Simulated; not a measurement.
# In2Te2S, a composed functional: a self-consistent calculation at fixed positions

Program: an electronic-structure code (development build), plane waves with its own PAW datasets. The cell is a known structure type with other elements put in, at an estimated volume, with no exact symmetry. It was generated, and needn't be a real material.

## Input

Lengths are in Å, energies in eV and positions fractional. Keys for the starting density, mixing and convergence are left out.

```yaml
crystal:
  lattice:
    - [4.12515853, -0.02120905, 0.00678088]
    - [-2.08094645, 3.58409261, -0.01787109]
    - [-2.0528674, 1.16271811, 9.595796]
  atoms:
    - { symbol: In, position: [0.126156, 0.907299, 0.32163] }
    - { symbol: In, position: [0.878963, 0.108678, 0.676974] }
    - { symbol: Te, position: [0.708449, 0.274719, 0.157905] }
    - { symbol: Te, position: [0.294966, 0.683672, 0.835732] }
    - { symbol: S, position: [0.506101, 0.492525, 0.503983] }
kpoints:
  mp_grid: { grid: [5, 5, 2], shift: [0.5, 0.5, 0.0] }
magnetization:
  spin_polarized: false
scf:
  occupations: { method: fermi_dirac }
  lower_state_search: "off"
hamiltonian:
  pseudopotentials: { kind: paw }
  xc:
    exchange: { pbe: { weight: 1.0, kappa: 1.101, mu: 0.1883 } }
    correlation: pbesol
basis:
  ecutwfc: 420
```

## Result

- Free energy: -26001.3726 eV per cell, -5200.2745 eV per atom (its zero depends on the PAW datasets)
- Energy extrapolated to zero smearing: -26001.3456 eV per cell
- Valence electrons: 64
- k-points at the start of the run: 26
- Spin: not polarised

Electrons near each atom are the smooth valence density's integral over a sphere (radii in Å: In 1.40, Te 1.40, S 1.32). The spheres may overlap, only waves up to 11 Å⁻¹ are summed, and the values aren't ionic charges.

| Atom | Electrons |
|---|---|
| In 1 | 11.35 |
| In 2 | 11.40 |
| Te 3 | 14.13 |
| Te 4 | 14.16 |
| S 5 | 5.19 |

Long-wave Fourier components of the smooth valence density, as its integral over the cell times exp(-iG·r), in electrons:

| h k l | d, Å | Re | Im |
|---|---|---|---|
| 0 0 1 | 9.604 | -0.23 | 0.41 |
| 0 0 2 | 4.802 | -19.3 | -0.77 |
| 1 -1 -1 | 3.558 | 10.6 | 0.63 |
| 0 1 0 | 3.550 | 4.40 | -1.63 |
| 1 0 0 | 3.530 | 3.07 | -0.01 |
| 1 -1 0 | 3.488 | -11.8 | 2.34 |
| 0 1 1 | 3.462 | -13.8 | -3.11 |
| 1 0 -1 | 3.454 | -11.6 | 0.46 |
| 0 1 -1 | 3.211 | 2.11 | 2.47 |
| 1 -1 -2 | 3.203 | 5.62 | -3.51 |
| 0 0 3 | 3.201 | -7.03 | -0.76 |
| 1 0 1 | 3.188 | 1.43 | 0.10 |
| 1 -1 1 | 3.056 | -34.3 | 1.81 |
| 1 0 -2 | 3.028 | -31.8 | 1.06 |

This state isn't known to be the ground state.
